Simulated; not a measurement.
# Ir2B2Ba, a composed functional: a self-consistent calculation at fixed positions

Program: an electronic-structure code (development build), plane waves with its own PAW datasets. The cell is strained, with displaced atoms. It was generated, and needn't be a real material.

## Input

Lengths are in Å, energies in eV and positions fractional. Keys for the starting density, mixing and convergence are left out.

```yaml
crystal:
  lattice:
    - [-0.026827, 4.041439, -0.02181]
    - [3.793082, -0.026827, 0.025991]
    - [1.845455, 2.038918, -5.681089]
  atoms:
    - { symbol: Ir, position: [0.775009, 0.097803, 0.492147] }
    - { symbol: Ir, position: [0.284983, 0.778672, 0.488855] }
    - { symbol: B, position: [0.355, 0.358197, 0.24918] }
    - { symbol: B, position: [0.589698, 0.499117, 0.795805] }
    - { symbol: Ba, position: [0.960954, 0.983367, 0.997158] }
kpoints:
  mp_grid: { grid: [5, 5, 3], shift: [0.5, 0.5, 0.0] }
magnetization:
  spin_polarized: false
scf:
  occupations: { method: fermi_dirac }
  lower_state_search: "off"
hamiltonian:
  pseudopotentials: { kind: paw }
  xc: { exchange: r2scan, correlation: pbesol }
basis:
  ecutwfc: 500
```

## Result

- Free energy: -30209.9242 eV per cell, -6041.9848 eV per atom (its zero depends on the PAW datasets)
- Energy extrapolated to zero smearing: -30209.8842 eV per cell
- Valence electrons: 50
- k-points at the start of the run: 38
- Spin: not polarised

Electrons near each atom are the smooth valence density's integral over a sphere (radii in Å: Ir 1.40, B 1.15, Ba 1.40). The spheres may overlap, only waves up to 11 Å⁻¹ are summed, and the values aren't ionic charges.

| Atom | Electrons |
|---|---|
| Ir 1 | 16.20 |
| Ir 2 | 16.22 |
| B 3 | 2.53 |
| B 4 | 2.36 |
| Ba 5 | 7.50 |

Long-wave Fourier components of the smooth valence density, as its integral over the cell times exp(-iG·r), in electrons:

| h k l | d, Å | Re | Im |
|---|---|---|---|
| 0 0 1 | 5.683 | -21.1 | -1.71 |
| 1 0 1 | 3.821 | 2.45 | 1.14 |
| 1 0 0 | 3.795 | 1.39 | 0.90 |
| 0 1 0 | 3.612 | 13.4 | 3.87 |
| 0 1 1 | 3.583 | -8.30 | -5.34 |
| 0 0 2 | 2.841 | 19.3 | 3.01 |
| 1 -1 0 | 2.784 | -8.21 | 8.43 |
| 1 0 2 | 2.779 | 3.75 | 0.71 |
| 1 0 -1 | 2.749 | 4.64 | 0.82 |
| 1 1 1 | 2.747 | -9.97 | -1.78 |
| 0 1 -1 | 2.698 | -6.08 | -2.61 |
| 0 1 2 | 2.663 | 12.1 | 5.06 |
| 1 -1 1 | 2.518 | 15.1 | -6.87 |
| 1 -1 -1 | 2.483 | 13.1 | -7.95 |

This state isn't known to be the ground state.
